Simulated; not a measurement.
# P4Cu2Y2C, PBE: a self-consistent calculation at fixed positions

Program: an electronic-structure code (development build), plane waves with its own PAW datasets. The cell is a crystal's, with a point defect. It was generated, and needn't be a real material.

## Input

Lengths are in Å, energies in eV and positions fractional. Keys for the starting density, mixing and convergence are left out.

```yaml
crystal:
  lattice:
    - [2.690181, 2.734848, 0.006379]
    - [2.668258, -2.71316, 0.01325]
    - [-0.035968, 0.012456, -9.937893]
  atoms:
    - { symbol: P, position: [0.240199, 0.248486, 0.99831] }
    - { symbol: P, position: [0.736987, 0.759015, 0.989738] }
    - { symbol: Cu, position: [0.210864, 0.254517, 0.507613] }
    - { symbol: Cu, position: [0.74158, 0.745053, 0.4912] }
    - { symbol: "Y", position: [0.236037, 0.744477, 0.75971] }
    - { symbol: "Y", position: [0.786045, 0.237147, 0.224859] }
    - { symbol: P, position: [0.267132, 0.723688, 0.336681] }
    - { symbol: P, position: [0.759472, 0.26122, 0.669538] }
    - { symbol: C, position: [0.315793, 0.841428, 0.086826] }
kpoints:
  mp_grid: { grid: [5, 5, 2], shift: [0.0, 0.0, 0.0] }
magnetization:
  spin_polarized: false
scf:
  occupations: { method: fermi_dirac }
  lower_state_search: "off"
hamiltonian:
  pseudopotentials: { kind: paw }
  xc: pbe
basis:
  ecutwfc: 420
```

## Result

- Free energy: -24223.8849 eV per cell, -2691.5428 eV per atom (its zero depends on the PAW datasets)
- Energy extrapolated to zero smearing: -24223.8626 eV per cell
- Valence electrons: 84
- k-points at the start of the run: 26
- Spin: not polarised

Electrons near each atom are the smooth valence density's integral over a sphere (radii in Å: P 1.39, Cu 1.40, Y 1.40, C 1.06). The spheres may overlap, only waves up to 11 Å⁻¹ are summed, and the values aren't ionic charges.

| Atom | Electrons |
|---|---|
| P 1 | 4.87 |
| P 2 | 4.71 |
| Cu 3 | 18.65 |
| Cu 4 | 18.63 |
| Y 5 | 8.93 |
| Y 6 | 8.91 |
| P 7 | 4.65 |
| P 8 | 4.65 |
| C 9 | 3.80 |

Long-wave Fourier components of the smooth valence density, as its integral over the cell times exp(-iG·r), in electrons:

| h k l | d, Å | Re | Im |
|---|---|---|---|
| 0 0 1 | 9.938 | -26.9 | -1.55 |
| 0 0 2 | 4.969 | 23.2 | -3.52 |
| 1 0 0 | 3.836 | 3.86 | -2.25 |
| 0 1 0 | 3.805 | 0.40 | 2.31 |
| 1 0 -1 | 3.583 | -11.8 | -2.17 |
| 1 0 1 | 3.574 | 4.50 | -1.60 |
| 0 1 -1 | 3.562 | 8.15 | 2.49 |
| 0 1 1 | 3.545 | -2.75 | -0.04 |
| 0 0 3 | 3.313 | -25.3 | -3.27 |
| 1 0 -2 | 3.041 | 0.42 | -0.14 |
| 1 0 2 | 3.031 | 1.07 | -0.60 |
| 0 1 -2 | 3.031 | 6.67 | 2.15 |
| 0 1 2 | 3.011 | -6.99 | -0.69 |
| 1 -1 0 | 2.724 | 16.1 | 5.58 |

This state isn't known to be the ground state.
